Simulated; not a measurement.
# EuB6, PBE: a self-consistent calculation at fixed positions

Program: an electronic-structure code (development build), plane waves with its own PAW datasets. The cell is a slab in vacuum. It was generated, and needn't be a real material.

## Input

Lengths are in Å, energies in eV and positions fractional. Keys for the starting density, mixing and convergence are left out.

```yaml
crystal:
  lattice:
    - [4.219476, 0.0, 0.0]
    - [0.023973, -4.306353, 0.0]
    - [0.0, 0.0, 14.0967]
  atoms:
    - { symbol: Eu, position: [0.935227, 0.983536, 0.257186] }
    - { symbol: B, position: [0.454653, 0.20971, 0.106659] }
    - { symbol: B, position: [0.233742, 0.507886, 0.111149] }
    - { symbol: B, position: [0.495323, 0.864187, 0.131248] }
    - { symbol: B, position: [0.781239, 0.519091, 0.116931] }
    - { symbol: B, position: [0.49512, 0.447821, 0.036176] }
    - { symbol: B, position: [0.48981, 0.486835, 0.212848] }
kpoints:
  mp_grid: { grid: [4, 4, 1], shift: [0.5, 0.5, 0.0] }
magnetization:
  spin_polarized: false
scf:
  occupations: { method: fermi_dirac }
  lower_state_search: "off"
hamiltonian:
  pseudopotentials: { kind: paw }
  xc: pbe
basis:
  ecutwfc: 420
```

## Result

- Free energy: -9690.3948 eV per cell, -1384.3421 eV per atom (its zero depends on the PAW datasets)
- Energy extrapolated to zero smearing: -9689.9221 eV per cell
- Valence electrons: 35
- k-points at the start of the run: 8
- Spin: not polarised

Electrons near each atom are the smooth valence density's integral over a sphere (radii in Å: Eu 1.40, B 1.15). The spheres may overlap, only waves up to 11 Å⁻¹ are summed, and the values aren't ionic charges.

| Atom | Electrons |
|---|---|
| Eu 1 | 14.70 |
| B 2 | 3.93 |
| B 3 | 3.56 |
| B 4 | 3.13 |
| B 5 | 3.11 |
| B 6 | 3.46 |
| B 7 | 2.87 |

Long-wave Fourier components of the smooth valence density, as the integral over the cell of the density times exp(-iG·r), in electrons:

| h k l | d, Å | Re | Im |
|---|---|---|---|
| 0 0 1 | 14.097 | 11.5 | -27.6 |
| 0 0 2 | 7.048 | -13.8 | -11.4 |
| 0 0 3 | 4.699 | -3.09 | 6.24 |
| 0 1 0 | 4.306 | 5.93 | 0.35 |
| 1 0 0 | 4.219 | 3.74 | 3.98 |
| 0 1 1 | 4.119 | -3.37 | -9.05 |
| 0 1 -1 | 4.119 | -5.40 | 7.25 |
| 1 0 1 | 4.042 | -0.80 | -7.05 |
| 1 0 -1 | 4.042 | -9.25 | 5.47 |
| 0 1 2 | 3.675 | -12.0 | 2.42 |
| 0 1 -2 | 3.675 | -11.0 | -6.33 |
| 1 0 2 | 3.620 | -11.3 | 0.67 |
| 1 0 -2 | 3.620 | -9.29 | -9.88 |
| 0 0 4 | 3.524 | 6.49 | -3.52 |

This state isn't known to be the ground state. Spin polarisation was switched off, and a magnetic state may lie much lower.
